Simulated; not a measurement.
# F2Ru3Ce, HSE06: a self-consistent calculation at fixed positions

Program: an electronic-structure code (development build), plane waves with its own PAW datasets. The cell is a known structure type with other elements put in, at an estimated volume. It was generated, and needn't be a real material.

## Input

Lengths are in Å, energies in eV and positions fractional. Keys for the starting density, mixing and convergence are left out.

```yaml
crystal:
  lattice:
    - [2.946818, 5.104038, 0.0]
    - [-2.946818, 5.104038, 0.0]
    - [0.0, 0.0, 3.252442]
  atoms:
    - { symbol: F, position: [0.3333, 0.3334, 0.0] }
    - { symbol: F, position: [0.6666, 0.6667, 0.0] }
    - { symbol: Ru, position: [0.5, 0.5, 0.5] }
    - { symbol: Ru, position: [0.5, 0.0, 0.5] }
    - { symbol: Ru, position: [0.0, 0.5, 0.5] }
    - { symbol: Ce, position: [0.0, 0.0, 0.0] }
kpoints:
  mp_grid: { grid: [2, 2, 4], shift: [0, 0, 0] }
magnetization:
  spin_polarized: false
scf:
  occupations: { method: fermi_dirac, width: 0.0364 }
hamiltonian:
  pseudopotentials: { kind: paw }
  xc: hse06
basis:
  ecutwfc: 420
```

## Result

The hybrid ran on the mesh above. Its free energy and density were then corrected to a 4×4×6 mesh, by adding the change that a PBE run showed between the two meshes.

- Free energy: -25827.1191 eV per cell, -4304.5198 eV per atom (its zero depends on the PAW datasets)
- Valence electrons: 74
- k-points at the start of the run: 9
- Spin: not polarised

Electrons near each atom are the smooth valence density's integral over a sphere (radii in Å: F 0.96, Ru 1.40, Ce 1.40). The spheres may overlap, only waves up to 11 Å⁻¹ are summed, and the values aren't ionic charges.

| Atom | Electrons |
|---|---|
| F 1 | 6.70 |
| F 2 | 6.70 |
| Ru 3 | 14.80 |
| Ru 4 | 14.81 |
| Ru 5 | 14.81 |
| Ce 6 | 9.19 |

Long-wave Fourier components of the smooth valence density, as its integral over the cell times exp(-iG·r), in electrons:

| h k l | d, Å | Re | Im |
|---|---|---|---|
| 0 1 0 | 5.104 | -11.3 | 0.00 |
| 1 0 0 | 5.104 | -11.3 | 0.00 |
| 1 1 0 | 5.104 | -11.3 | 0.00 |
| 0 0 1 | 3.252 | -15.0 | 0.00 |
| 1 -1 0 | 2.947 | 5.14 | 0.01 |
| 1 2 0 | 2.947 | 5.21 | 0.00 |
| 2 1 0 | 2.947 | 5.21 | 0.00 |
| 0 1 1 | 2.743 | 7.41 | 0.00 |
| 0 1 -1 | 2.743 | 7.41 | 0.00 |
| 1 0 1 | 2.743 | 7.41 | 0.00 |
| 1 0 -1 | 2.743 | 7.41 | 0.00 |
| 1 1 1 | 2.743 | 7.41 | 0.00 |
| 1 1 -1 | 2.743 | 7.41 | 0.00 |
| 0 2 0 | 2.552 | 22.6 | 0.00 |

This state isn't known to be the ground state.
